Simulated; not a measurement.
# Li4Cd2Ge2Se8, PBE: a self-consistent calculation at fixed positions

Program: an electronic-structure code (development build), plane waves with its own PAW datasets. The cell is a known structure type with other elements put in, then strained and with its atoms displaced. It was generated, and needn't be a real material.

## Input

Lengths are in Å, energies in eV and positions fractional. Keys for the starting density, mixing and convergence are left out.

```yaml
crystal:
  lattice:
    - [6.487768, -0.08047, -0.074095]
    - [-0.084246, 7.037534, 0.081299]
    - [-0.102193, 0.097813, 8.576457]
  atoms:
    - { symbol: Li, position: [0.053571, 0.849932, 0.887168] }
    - { symbol: Li, position: [0.558053, 0.161147, 0.385891] }
    - { symbol: Li, position: [0.545634, 0.690365, 0.106007] }
    - { symbol: Li, position: [0.029308, 0.323011, 0.621109] }
    - { symbol: Cd, position: [0.523194, 0.678975, 0.650772] }
    - { symbol: Cd, position: [0.020758, 0.324085, 0.132723] }
    - { symbol: Ge, position: [0.015134, 0.831067, 0.381084] }
    - { symbol: Ge, position: [0.537826, 0.18472, 0.895524] }
    - { symbol: Se, position: [0.619399, 0.340668, 0.646109] }
    - { symbol: Se, position: [0.132403, 0.653457, 0.157194] }
    - { symbol: Se, position: [0.66393, 0.84732, 0.88051] }
    - { symbol: Se, position: [0.145314, 0.154286, 0.379931] }
    - { symbol: Se, position: [0.683701, 0.808462, 0.397589] }
    - { symbol: Se, position: [0.159034, 0.202916, 0.893426] }
    - { symbol: Se, position: [0.158403, 0.669004, 0.632824] }
    - { symbol: Se, position: [0.6519, 0.32824, 0.12384] }
kpoints:
  mp_grid: { grid: [3, 3, 2], shift: [0.0, 0.5, 0.5] }
magnetization:
  spin_polarized: false
scf:
  occupations: { method: fermi_dirac }
  lower_state_search: "off"
hamiltonian:
  pseudopotentials: { kind: paw }
  xc: pbe
basis:
  ecutwfc: 420
```

## Result

- Free energy: -69680.2542 eV per cell, -4355.0159 eV per atom (its zero depends on the PAW datasets)
- Energy extrapolated to zero smearing: -69680.2539 eV per cell
- Valence electrons: 208
- k-points at the start of the run: 9
- Spin: not polarised

Electrons near each atom are the smooth valence density's integral over a sphere (radii in Å: Li 1.40, Cd 1.40, Ge 1.40, Se 1.40). The spheres may overlap, only waves up to 11 Å⁻¹ are summed, and the values aren't ionic charges.

| Atom | Electrons |
|---|---|
| Li 1 | 2.71 |
| Li 2 | 2.66 |
| Li 3 | 2.72 |
| Li 4 | 2.70 |
| Cd 5 | 19.04 |
| Cd 6 | 19.10 |
| Ge 7 | 13.14 |
| Ge 8 | 12.94 |
| Se 9 | 15.10 |
| Se 10 | 15.12 |
| Se 11 | 15.12 |
| Se 12 | 15.11 |
| Se 13 | 15.27 |
| Se 14 | 15.13 |
| Se 15 | 15.14 |
| Se 16 | 15.20 |

Long-wave Fourier components of the smooth valence density, as its integral over the cell times exp(-iG·r), in electrons:

| h k l | d, Å | Re | Im |
|---|---|---|---|
| 0 0 1 | 8.573 | 2.14 | 0.90 |
| 0 1 0 | 7.035 | -8.10 | -1.22 |
| 1 0 0 | 6.485 | 2.57 | 3.12 |
| 0 1 1 | 5.499 | -10.2 | -39.2 |
| 0 1 -1 | 5.379 | 6.48 | -35.7 |
| 1 0 -1 | 5.230 | 7.52 | 44.6 |
| 1 0 1 | 5.116 | -1.88 | -41.1 |
| 1 -1 0 | 4.826 | 7.44 | 8.49 |
| 1 1 0 | 4.712 | -3.65 | -1.98 |
| 0 0 2 | 4.287 | -3.05 | -8.81 |
| 1 -1 -1 | 4.265 | -14.4 | 0.12 |
| 1 -1 1 | 4.148 | -22.2 | 9.27 |
| 1 1 -1 | 4.132 | -15.7 | -3.23 |
| 1 1 1 | 4.127 | -15.9 | 6.57 |

This state isn't known to be the ground state.
